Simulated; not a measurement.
# CeZn2Mg, r2SCAN with spin-orbit coupling: a self-consistent calculation at fixed positions

Program: an electronic-structure code (development build), plane waves with its own PAW datasets. The cell is strained, with displaced atoms. It was generated, and needn't be a real material.

## Input

Lengths are in Å, energies in eV and positions fractional. Keys for the starting density, mixing and convergence are left out.

```yaml
crystal:
  lattice:
    - [-0.078922, 3.583661, 3.597438]
    - [3.483558, 0.015829, 3.502687]
    - [3.469431, 3.474782, 0.029957]
  atoms:
    - { symbol: Ce, position: [0.976171, 0.020429, 0.984286], spin: 1, spin_axis: [0.70655, 0.70764, 0.0061] }
    - { symbol: Zn, position: [0.246338, 0.258657, 0.228647] }
    - { symbol: Zn, position: [0.776454, 0.718368, 0.759672] }
    - { symbol: Mg, position: [0.516886, 0.540113, 0.47968] }
kpoints:
  mp_grid: { grid: [4, 5, 5], shift: [0.0, 0.5, 0.0] }
magnetization:
  noncollinear: true
  spin_orbit: true
scf:
  occupations: { method: gaussian, width: 0.2114 }
hamiltonian:
  pseudopotentials: { kind: paw_fr }
  xc: r2scan
basis:
  ecutwfc: 500
```

## Result

- Free energy: -15149.3261 eV per cell, -3787.3315 eV per atom (its zero depends on the PAW datasets)
- Energy extrapolated to zero smearing: -15149.2998 eV per cell
- Valence electrons: 46
- k-points at the start of the run: 100
- Spin: spinor wavefunctions
- Total spin moment of the cell: about (0.8, 0.8, 0.0) μB

Electrons near each atom are the smooth valence density's integral over a sphere (radii in Å: Ce 1.40, Zn 1.40, Mg 1.40). The spheres may overlap, only waves up to 11 Å⁻¹ are summed, and the values aren't ionic charges. The spin moments are the program's own, under a smooth weight round each atom that overlaps its neighbours', so an atom can show some of a neighbour's spin and they needn't add up to the total.

| Atom | Electrons | Spin moment (x, y, z), μB |
|---|---|---|
| Ce 1 | 9.35 | 0.61, 0.61, 0.01 |
| Zn 2 | 11.21 | 0.02, 0.02, 0.00 |
| Zn 3 | 11.25 | 0.02, 0.02, 0.00 |
| Mg 4 | 8.89 | 0.00, 0.00, 0.00 |

Long-wave Fourier components of the smooth valence density, as its integral over the cell times exp(-iG·r), in electrons:

| h k l | d, Å | Re | Im |
|---|---|---|---|
| 1 0 0 | 4.178 | 0.76 | 1.80 |
| 1 1 1 | 4.055 | -2.31 | 2.62 |
| 0 1 0 | 4.032 | -3.49 | 0.94 |
| 0 0 1 | 4.010 | 0.66 | -0.28 |
| 1 1 0 | 3.533 | -5.50 | -2.56 |
| 1 0 1 | 3.519 | -4.86 | 2.23 |
| 0 1 1 | 3.515 | -4.97 | -3.11 |
| 2 1 1 | 2.538 | 24.3 | -1.82 |
| 1 -1 0 | 2.520 | 24.1 | -0.32 |
| 1 0 -1 | 2.514 | 24.5 | -2.97 |
| 1 2 1 | 2.470 | 23.5 | -1.38 |
| 1 1 2 | 2.455 | 23.9 | 1.07 |
| 0 1 -1 | 2.451 | 23.3 | -2.52 |
| 2 1 0 | 2.165 | -4.09 | 3.12 |

This state isn't known to be the ground state. An open f shell has many self-consistent states, and a run often ends in a higher one.
